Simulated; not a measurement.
# Rb2MoNaF6, BLYP: a self-consistent calculation at fixed positions

Program: an electronic-structure code (development build), plane waves with its own PAW datasets. The cell is strained, with displaced atoms. It was generated, and needn't be a real material.

## Input

Lengths are in Å, energies in eV and positions fractional. Keys for the starting density, mixing and convergence are left out.

```yaml
crystal:
  lattice:
    - [-0.016196, 4.316386, 4.310484]
    - [4.332573, -0.036314, 4.330602]
    - [4.308071, 4.312003, -0.011813]
  atoms:
    - { symbol: Rb, position: [0.256342, 0.258635, 0.248267] }
    - { symbol: Rb, position: [0.761382, 0.768057, 0.723034] }
    - { symbol: Mo, position: [0.010541, 0.978917, 0.032686] }
    - { symbol: Na, position: [0.488572, 0.498273, 0.500788] }
    - { symbol: F, position: [0.739127, 0.213732, 0.269222] }
    - { symbol: F, position: [0.204803, 0.767849, 0.259105] }
    - { symbol: F, position: [0.226053, 0.782023, 0.753623] }
    - { symbol: F, position: [0.737051, 0.254922, 0.783544] }
    - { symbol: F, position: [0.197205, 0.235812, 0.758562] }
    - { symbol: F, position: [0.717756, 0.758415, 0.304916] }
kpoints:
  mp_grid: { grid: [4, 4, 4], shift: [0.0, 0.5, 0.5] }
magnetization:
  spin_polarized: false
scf:
  occupations: { method: fermi_dirac }
  lower_state_search: "off"
hamiltonian:
  pseudopotentials: { kind: paw }
  xc: blyp
basis:
  ecutwfc: 420
```

## Result

- Free energy: -17891.1276 eV per cell, -1789.1128 eV per atom (its zero depends on the PAW datasets)
- Energy extrapolated to zero smearing: -17890.9327 eV per cell
- Valence electrons: 83
- k-points at the start of the run: 32
- Spin: not polarised

Electrons near each atom are the smooth valence density's integral over a sphere (radii in Å: Rb 1.40, Mo 1.40, Na 1.40, F 0.96). The spheres may overlap, only waves up to 11 Å⁻¹ are summed, and the values aren't ionic charges.

| Atom | Electrons |
|---|---|
| Rb 1 | 7.46 |
| Rb 2 | 7.47 |
| Mo 3 | 13.03 |
| Na 4 | 8.47 |
| F 5 | 6.73 |
| F 6 | 6.81 |
| F 7 | 6.71 |
| F 8 | 6.69 |
| F 9 | 6.74 |
| F 10 | 6.70 |

Long-wave Fourier components of the smooth valence density, as its integral over the cell times exp(-iG·r), in electrons:

| h k l | d, Å | Re | Im |
|---|---|---|---|
| 0 1 0 | 5.030 | 7.55 | 1.28 |
| 1 0 0 | 4.999 | 5.82 | -0.59 |
| 0 0 1 | 4.992 | 0.24 | -1.88 |
| 1 1 1 | 4.974 | 10.4 | -1.56 |
| 1 0 1 | 4.332 | 17.9 | -1.92 |
| 0 1 1 | 4.328 | 17.7 | -4.86 |
| 1 1 0 | 4.326 | 18.6 | 2.32 |
| 1 -1 0 | 3.076 | 12.4 | -1.99 |
| 0 1 -1 | 3.073 | 11.4 | -0.94 |
| 1 2 1 | 3.063 | 13.0 | -3.43 |
| 1 0 -1 | 3.057 | 12.6 | -3.20 |
| 2 1 1 | 3.050 | 13.1 | -5.09 |
| 1 1 2 | 3.048 | 10.7 | -1.03 |
| 1 -1 1 | 2.624 | -1.25 | -3.39 |

This state isn't known to be the ground state.
